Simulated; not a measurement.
# Y2Se6Ag2Ba2, r2SCAN: a self-consistent calculation at fixed positions

Program: an electronic-structure code (development build), plane waves with its own PAW datasets. The cell is disordered. It was generated, and needn't be a real material.

## Input

Lengths are in Å, energies in eV and positions fractional. Keys for the starting density, mixing and convergence are left out.

```yaml
crystal:
  lattice:
    - [7.855855, -2.746196, -0.190303]
    - [-0.773573, 7.625032, -0.020474]
    - [0.525467, -0.139737, 5.867361]
  atoms:
    - { symbol: "Y", position: [0.135551, 0.300013, 0.541873] }
    - { symbol: "Y", position: [0.666991, 0.395945, 0.760915] }
    - { symbol: Se, position: [0.586774, 0.057081, 0.43434] }
    - { symbol: Se, position: [0.367141, 0.768217, 0.682703] }
    - { symbol: Se, position: [0.289218, 0.038806, 0.300389] }
    - { symbol: Se, position: [0.243701, 0.118178, 0.89981] }
    - { symbol: Ag, position: [0.022866, 0.804063, 0.650694] }
    - { symbol: Ag, position: [0.924965, 0.012053, 0.155035] }
    - { symbol: Se, position: [0.682036, 0.052988, 0.897037] }
    - { symbol: Se, position: [0.678226, 0.76724, 0.71669] }
    - { symbol: Ba, position: [0.068853, 0.53226, 0.063701] }
    - { symbol: Ba, position: [0.532535, 0.63397, 0.231852] }
kpoints:
  mp_grid: { grid: [3, 3, 3], shift: [0.5, 0.0, 0.5] }
magnetization:
  spin_polarized: false
scf:
  occupations: { method: fermi_dirac, width: 0.0291 }
  lower_state_search: "off"
hamiltonian:
  pseudopotentials: { kind: paw }
  xc: r2scan
basis:
  ecutwfc: 500
```

## Result

- Free energy: -67728.2737 eV per cell, -5644.0228 eV per atom (its zero depends on the PAW datasets)
- Energy extrapolated to zero smearing: -67728.2622 eV per cell
- Valence electrons: 176
- k-points at the start of the run: 14
- Spin: not polarised

Electrons near each atom are the smooth valence density's integral over a sphere (radii in Å: Y 1.40, Se 1.40, Ag 1.40, Ba 1.40). The spheres may overlap, only waves up to 11 Å⁻¹ are summed, and the values aren't ionic charges.

| Atom | Electrons |
|---|---|
| Y 1 | 8.73 |
| Y 2 | 8.77 |
| Se 3 | 14.98 |
| Se 4 | 15.05 |
| Se 5 | 14.95 |
| Se 6 | 15.02 |
| Ag 7 | 17.96 |
| Ag 8 | 17.98 |
| Se 9 | 15.10 |
| Se 10 | 15.22 |
| Ba 11 | 7.39 |
| Ba 12 | 7.42 |

Long-wave Fourier components of the smooth valence density, as its integral over the cell times exp(-iG·r), in electrons:

| h k l | d, Å | Re | Im |
|---|---|---|---|
| 1 0 0 | 7.528 | -4.30 | -0.84 |
| 0 1 0 | 6.943 | 56.5 | 14.1 |
| 1 -1 0 | 6.707 | 6.56 | 1.74 |
| 0 0 1 | 5.878 | -4.17 | 25.5 |
| 1 0 1 | 4.774 | 1.70 | 0.35 |
| 1 -1 1 | 4.558 | 14.9 | 1.22 |
| 1 0 -1 | 4.504 | 18.9 | 14.1 |
| 0 1 -1 | 4.501 | 27.5 | -4.57 |
| 0 1 1 | 4.472 | -20.4 | -25.3 |
| 1 -1 -1 | 4.295 | 8.59 | 10.3 |
| 1 1 0 | 4.282 | -7.84 | 0.08 |
| 2 -1 0 | 4.116 | -1.72 | -14.7 |
| 1 -2 0 | 3.826 | 7.96 | -6.01 |
| 2 0 0 | 3.764 | -8.97 | -22.6 |

This state isn't known to be the ground state.
